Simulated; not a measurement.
# Bi4Te2O10, RPBE: a self-consistent calculation at fixed positions

Program: an electronic-structure code (development build), plane waves with its own PAW datasets. The cell is a known structure type with other elements put in, at an estimated volume. It was generated, and needn't be a real material.

## Input

Lengths are in Å, energies in eV and positions fractional. Keys for the starting density, mixing and convergence are left out.

```yaml
crystal:
  lattice:
    - [0.0, 5.67008, 0.0]
    - [3.613056, -2.83504, 5.405518]
    - [3.864063, 2.83504, -5.405518]
  atoms:
    - { symbol: Bi, position: [0.34399, 0.68034, 0.00216] }
    - { symbol: Bi, position: [0.66581, 0.81966, 0.49784] }
    - { symbol: Bi, position: [0.65601, 0.31966, 0.99784] }
    - { symbol: Bi, position: [0.33419, 0.18034, 0.50216] }
    - { symbol: Te, position: [0.0, 0.0, 0.0] }
    - { symbol: Te, position: [0.0, 0.5, 0.5] }
    - { symbol: O, position: [0.239, 0.0143, 0.1309] }
    - { symbol: O, position: [0.3556, 0.4857, 0.3691] }
    - { symbol: O, position: [0.761, 0.9857, 0.8691] }
    - { symbol: O, position: [0.6444, 0.5143, 0.6309] }
    - { symbol: O, position: [0.7227, 0.8026, 0.128] }
    - { symbol: O, position: [0.0481, 0.6974, 0.372] }
    - { symbol: O, position: [0.2773, 0.1974, 0.872] }
    - { symbol: O, position: [0.9519, 0.3026, 0.628] }
    - { symbol: O, position: [0.1256, 0.75, 0.75] }
    - { symbol: O, position: [0.8744, 0.25, 0.25] }
kpoints:
  mp_grid: { grid: [4, 3, 3], shift: [0.0, 0.5, 0.0] }
magnetization:
  spin_polarized: false
scf:
  occupations: { method: fermi_dirac, width: 0.0419 }
  lower_state_search: "off"
hamiltonian:
  pseudopotentials: { kind: paw }
  xc: rpbe
basis:
  ecutwfc: 420
```

## Result

- Free energy: -69303.6317 eV per cell, -4331.4770 eV per atom (its zero depends on the PAW datasets)
- Energy extrapolated to zero smearing: -69303.6108 eV per cell
- Valence electrons: 152
- k-points at the start of the run: 19
- Spin: not polarised

Electrons near each atom are the smooth valence density's integral over a sphere (radii in Å: Bi 1.40, Te 1.40, O 0.95). The spheres may overlap, only waves up to 11 Å⁻¹ are summed, and the values aren't ionic charges.

| Atom | Electrons |
|---|---|
| Bi 1 | 12.60 |
| Bi 2 | 12.60 |
| Bi 3 | 12.60 |
| Bi 4 | 12.60 |
| Te 5 | 15.44 |
| Te 6 | 15.44 |
| O 7 | 5.75 |
| O 8 | 5.75 |
| O 9 | 5.75 |
| O 10 | 5.75 |
| O 11 | 5.73 |
| O 12 | 5.73 |
| O 13 | 5.73 |
| O 14 | 5.73 |
| O 15 | 5.77 |
| O 16 | 5.77 |

Long-wave Fourier components of the smooth valence density, as its integral over the cell times exp(-iG·r), in electrons:

| h k l | d, Å | Re | Im |
|---|---|---|---|
| 0 1 -1 | 5.405 | 22.6 | 0.00 |
| 1 0 0 | 5.021 | 11.2 | 0.00 |
| 1 -1 1 | 5.021 | 11.2 | 0.00 |
| 1 0 1 | 4.518 | -5.42 | 0.00 |
| 1 -1 0 | 4.518 | 5.42 | 0.00 |
| 0 1 1 | 3.738 | 26.1 | 0.00 |
| 1 0 -1 | 3.490 | -2.92 | 0.00 |
| 1 -1 2 | 3.490 | 2.92 | 0.00 |
| 1 1 0 | 3.443 | 1.75 | 0.00 |
| 1 -2 1 | 3.443 | -1.74 | 0.00 |
| 0 0 2 | 3.108 | 40.1 | 0.00 |
| 0 2 0 | 3.041 | -7.17 | 0.00 |
| 1 -2 2 | 3.041 | 40.4 | 0.00 |
| 1 1 -1 | 3.041 | 40.5 | 0.00 |

This state isn't known to be the ground state.
